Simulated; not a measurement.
# O4Os2, r2SCAN: a self-consistent calculation at fixed positions

Program: an electronic-structure code (development build), plane waves with its own PAW datasets. The cell is strained, with displaced atoms. It was generated, and needn't be a real material.

## Input

Lengths are in Å, energies in eV and positions fractional. Keys for the starting density, mixing and convergence are left out.

```yaml
crystal:
  lattice:
    - [4.552165, 0.006672, -0.000911]
    - [0.006672, 4.551303, 0.036957]
    - [-0.000644, 0.026137, 3.198662]
  atoms:
    - { symbol: O, position: [0.287012, 0.291245, 0.93112] }
    - { symbol: O, position: [0.118226, 0.78882, 0.417448] }
    - { symbol: O, position: [0.725818, 0.643418, 0.928444] }
    - { symbol: O, position: [0.800589, 0.218284, 0.532117] }
    - { symbol: Os, position: [0.015567, 0.961698, 0.961473] }
    - { symbol: Os, position: [0.475541, 0.456863, 0.54827] }
kpoints:
  mp_grid: { grid: [4, 4, 6], shift: [0.5, 0.5, 0.0] }
magnetization:
  spin_polarized: false
scf:
  occupations: { method: fermi_dirac, width: 0.024 }
  lower_state_search: "off"
hamiltonian:
  pseudopotentials: { kind: paw }
  xc: r2scan
basis:
  ecutwfc: 500
```

## Result

- Free energy: -25060.7585 eV per cell, -4176.7931 eV per atom (its zero depends on the PAW datasets)
- Energy extrapolated to zero smearing: -25060.7544 eV per cell
- Valence electrons: 56
- k-points at the start of the run: 48
- Spin: not polarised

Electrons near each atom are the smooth valence density's integral over a sphere (radii in Å: O 0.95, Os 1.40). The spheres may overlap, only waves up to 11 Å⁻¹ are summed, and the values aren't ionic charges.

| Atom | Electrons |
|---|---|
| O 1 | 6.02 |
| O 2 | 5.97 |
| O 3 | 5.81 |
| O 4 | 5.80 |
| Os 5 | 15.84 |
| Os 6 | 15.98 |

Long-wave Fourier components of the smooth valence density, as the integral over the cell of the density times exp(-iG·r), in electrons:

| h k l | d, Å | Re | Im |
|---|---|---|---|
| 1 0 0 | 4.552 | 3.56 | -1.38 |
| 0 1 0 | 4.551 | -2.22 | -1.33 |
| 1 1 0 | 3.223 | 19.4 | 6.04 |
| 1 -1 0 | 3.214 | 20.7 | -8.17 |
| 0 0 1 | 3.198 | 0.10 | 7.76 |
| 0 1 1 | 2.637 | 12.9 | 1.38 |
| 1 0 -1 | 2.618 | 11.3 | 1.38 |
| 1 0 1 | 2.616 | 7.96 | -3.28 |
| 0 1 -1 | 2.597 | 6.40 | 5.82 |
| 1 1 1 | 2.283 | -9.76 | -3.63 |
| 1 -1 -1 | 2.280 | 10.6 | -8.30 |
| 2 0 0 | 2.276 | 3.39 | -0.15 |
| 0 2 0 | 2.275 | 0.96 | 4.97 |
| 1 1 -1 | 2.258 | -10.8 | -3.90 |

This state isn't known to be the ground state.
